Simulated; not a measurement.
# Mo3W, PBEsol: a self-consistent calculation at fixed positions

Program: an electronic-structure code (development build), plane waves with its own PAW datasets. The cell is a known structure type with other elements put in, then strained and with its atoms displaced. It was generated, and needn't be a real material.

## Input

Lengths are in Å, energies in eV and positions fractional. Keys for the starting density, mixing and convergence are left out.

```yaml
crystal:
  lattice:
    - [4.052218, 0.000891, -0.003762]
    - [0.000891, 3.868036, -0.032868]
    - [-0.003762, -0.032868, 4.027305]
  atoms:
    - { symbol: Mo, position: [0.976198, 0.492965, 0.500125] }
    - { symbol: Mo, position: [0.471873, 0.997061, 0.472488] }
    - { symbol: Mo, position: [0.521996, 0.46556, 0.993021] }
    - { symbol: W, position: [0.986545, 0.995954, 0.994129] }
kpoints:
  mp_grid: { grid: [5, 5, 5], shift: [0.0, 0.5, 0.0] }
magnetization:
  spin_polarized: false
scf:
  occupations: { method: cold, width: 0.0113 }
  lower_state_search: "off"
hamiltonian:
  pseudopotentials: { kind: paw }
  xc: pbesol
basis:
  ecutwfc: 420
```

## Result

- Free energy: -24947.0151 eV per cell, -6236.7538 eV per atom (its zero depends on the PAW datasets)
- Energy extrapolated to zero smearing: -24947.0150 eV per cell
- Valence electrons: 56
- k-points at the start of the run: 63
- Spin: not polarised

Electrons near each atom are the smooth valence density's integral over a sphere (radii in Å: Mo 1.40, W 1.40). The spheres may overlap, only waves up to 11 Å⁻¹ are summed, and the values aren't ionic charges.

| Atom | Electrons |
|---|---|
| Mo 1 | 12.92 |
| Mo 2 | 12.91 |
| Mo 3 | 12.95 |
| W 4 | 12.66 |

Long-wave Fourier components of the smooth valence density, as its integral over the cell times exp(-iG·r), in electrons:

| h k l | d, Å | Re | Im |
|---|---|---|---|
| 1 0 0 | 4.052 | -0.16 | 1.94 |
| 0 0 1 | 4.027 | -0.14 | -0.91 |
| 0 1 0 | 3.868 | -0.06 | -2.10 |
| 1 0 -1 | 2.859 | -0.20 | 0.60 |
| 1 0 1 | 2.854 | -0.79 | 3.01 |
| 0 1 -1 | 2.813 | -0.23 | 0.11 |
| 1 1 0 | 2.798 | -0.20 | -1.49 |
| 1 -1 0 | 2.797 | -0.75 | -4.04 |
| 0 1 1 | 2.767 | -0.07 | -2.50 |
| 1 1 -1 | 2.312 | 21.5 | 1.75 |
| 1 -1 1 | 2.309 | 20.9 | 1.17 |
| 1 -1 -1 | 2.286 | 20.7 | -1.50 |
| 1 1 1 | 2.284 | 20.6 | 4.36 |
| 2 0 0 | 2.026 | 16.5 | 2.29 |

This state isn't known to be the ground state.
